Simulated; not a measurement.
# PbVF3, a composed functional: a self-consistent calculation at fixed positions

Program: an electronic-structure code (development build), plane waves with its own PAW datasets. The cell is a known structure type with other elements put in, at an estimated volume. It was generated, and needn't be a real material.

## Input

Lengths are in Å, energies in eV and positions fractional. Keys for the starting density, mixing and convergence are left out.

```yaml
crystal:
  lattice:
    - [4.03404867, 0.0, 0.0]
    - [0.0, 4.03404867, 0.0]
    - [0.0, 0.0, 4.11468057]
  atoms:
    - { symbol: Pb, position: [0.0, 0.0, 0.0] }
    - { symbol: V, position: [0.5, 0.5, 0.523] }
    - { symbol: F, position: [0.5, 0.5, 0.066] }
    - { symbol: F, position: [0.5, 0.0, 0.567] }
    - { symbol: F, position: [0.0, 0.5, 0.567] }
kpoints:
  mp_grid: { grid: [5, 5, 5], shift: [0.0, 0.0, 0.5] }
magnetization:
  spin_polarized: false
scf:
  occupations: { method: fermi_dirac, width: 0.1036 }
  lower_state_search: "off"
hamiltonian:
  pseudopotentials: { kind: paw }
  xc: { exchange: rpbe, correlation: lyp }
basis:
  ecutwfc: 420
```

## Result

- Free energy: -17257.6425 eV per cell, -3451.5285 eV per atom (its zero depends on the PAW datasets)
- Energy extrapolated to zero smearing: -17257.5104 eV per cell
- Valence electrons: 48
- k-points at the start of the run: 18
- Spin: not polarised

Electrons near each atom are the smooth valence density's integral over a sphere (radii in Å: Pb 1.40, V 1.40, F 0.96). The spheres may overlap, only waves up to 11 Å⁻¹ are summed, and the values aren't ionic charges.

| Atom | Electrons |
|---|---|
| Pb 1 | 11.89 |
| V 2 | 12.66 |
| F 3 | 6.76 |
| F 4 | 6.76 |
| F 5 | 6.76 |

Long-wave Fourier components of the smooth valence density, as its integral over the cell times exp(-iG·r), in electrons:

| h k l | d, Å | Re | Im |
|---|---|---|---|
| 0 0 1 | 4.115 | -5.81 | 3.94 |
| 0 1 0 | 4.034 | -6.45 | 0.00 |
| 1 0 0 | 4.034 | -6.45 | 0.00 |
| 0 1 1 | 2.881 | 10.3 | 0.98 |
| 0 1 -1 | 2.881 | 10.3 | -0.98 |
| 1 0 1 | 2.881 | 10.3 | 0.98 |
| 1 0 -1 | 2.881 | 10.3 | -0.98 |
| 1 1 0 | 2.853 | 9.82 | 0.00 |
| 1 -1 0 | 2.853 | 9.82 | 0.00 |
| 1 1 1 | 2.344 | 11.5 | -4.71 |
| 1 1 -1 | 2.344 | 11.5 | 4.71 |
| 1 -1 1 | 2.344 | 11.5 | -4.71 |
| 1 -1 -1 | 2.344 | 11.5 | 4.71 |
| 0 0 2 | 2.057 | 18.5 | -10.9 |

This state isn't known to be the ground state.
